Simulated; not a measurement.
# CP2O6, Hartree-Fock: a self-consistent calculation at fixed positions

Program: an electronic-structure code (development build), plane waves with its own PAW datasets. The cell is a known structure type with other elements put in, at an estimated volume. It was generated, and needn't be a real material.

## Input

Lengths are in Å, energies in eV and positions fractional. Keys for the starting density, mixing and convergence are left out.

```yaml
crystal:
  lattice:
    - [4.468022, 0.0, 0.0]
    - [-2.234011, 3.869422, 0.0]
    - [0.0, 0.0, 4.504215]
  atoms:
    - { symbol: C, position: [0.0, 0.0, 0.0] }
    - { symbol: P, position: [0.33333, 0.66667, 0.5] }
    - { symbol: P, position: [0.66667, 0.33333, 0.5] }
    - { symbol: O, position: [0.6243, 0.0, 0.2913] }
    - { symbol: O, position: [0.0, 0.6243, 0.2913] }
    - { symbol: O, position: [0.3757, 0.3757, 0.2913] }
    - { symbol: O, position: [0.0, 0.3757, 0.7087] }
    - { symbol: O, position: [0.3757, 0.0, 0.7087] }
    - { symbol: O, position: [0.6243, 0.6243, 0.7087] }
kpoints:
  mp_grid: { grid: [3, 3, 3], shift: [0, 0, 0] }
magnetization:
  spin_polarized: false
scf:
  occupations: { method: fermi_dirac }
hamiltonian:
  pseudopotentials: { kind: paw }
  xc: hf
basis:
  ecutwfc: 420
```

## Result

The hybrid ran on the mesh above. Its free energy and density were then corrected to a 5×5×4 mesh, by adding the change that a PBE run showed between the two meshes.

- Free energy: -5077.6645 eV per cell, -564.1849 eV per atom (its zero depends on the PAW datasets)
- Valence electrons: 50
- k-points at the start of the run: 7
- Spin: not polarised

Electrons near each atom are the smooth valence density's integral over a sphere (radii in Å: C 1.06, P 1.39, O 0.95). The spheres may overlap, only waves up to 11 Å⁻¹ are summed, and the values aren't ionic charges.

| Atom | Electrons |
|---|---|
| C 1 | 2.43 |
| P 2 | 9.05 |
| P 3 | 9.05 |
| O 4 | 6.05 |
| O 5 | 6.05 |
| O 6 | 6.05 |
| O 7 | 6.05 |
| O 8 | 6.05 |
| O 9 | 6.05 |

Long-wave Fourier components of the smooth valence density, as its integral over the cell times exp(-iG·r), in electrons:

| h k l | d, Å | Re | Im |
|---|---|---|---|
| 0 0 1 | 4.504 | -11.1 | 0.00 |
| 0 1 0 | 3.869 | -4.27 | 0.00 |
| 1 0 0 | 3.869 | -4.27 | 0.00 |
| 1 -1 0 | 3.869 | -4.27 | 0.00 |
| 0 1 1 | 2.935 | 3.89 | 0.00 |
| 0 1 -1 | 2.935 | 3.89 | 0.00 |
| 1 0 1 | 2.935 | 3.89 | 0.00 |
| 1 0 -1 | 2.935 | 3.89 | 0.00 |
| 1 -1 1 | 2.935 | 3.89 | 0.00 |
| 1 -1 -1 | 2.935 | 3.89 | 0.00 |
| 0 0 2 | 2.252 | -16.2 | 0.00 |
| 1 1 0 | 2.234 | -7.90 | 0.00 |
| 1 -2 0 | 2.234 | -7.90 | 0.00 |
| 2 -1 0 | 2.234 | -7.90 | 0.00 |

This state isn't known to be the ground state.
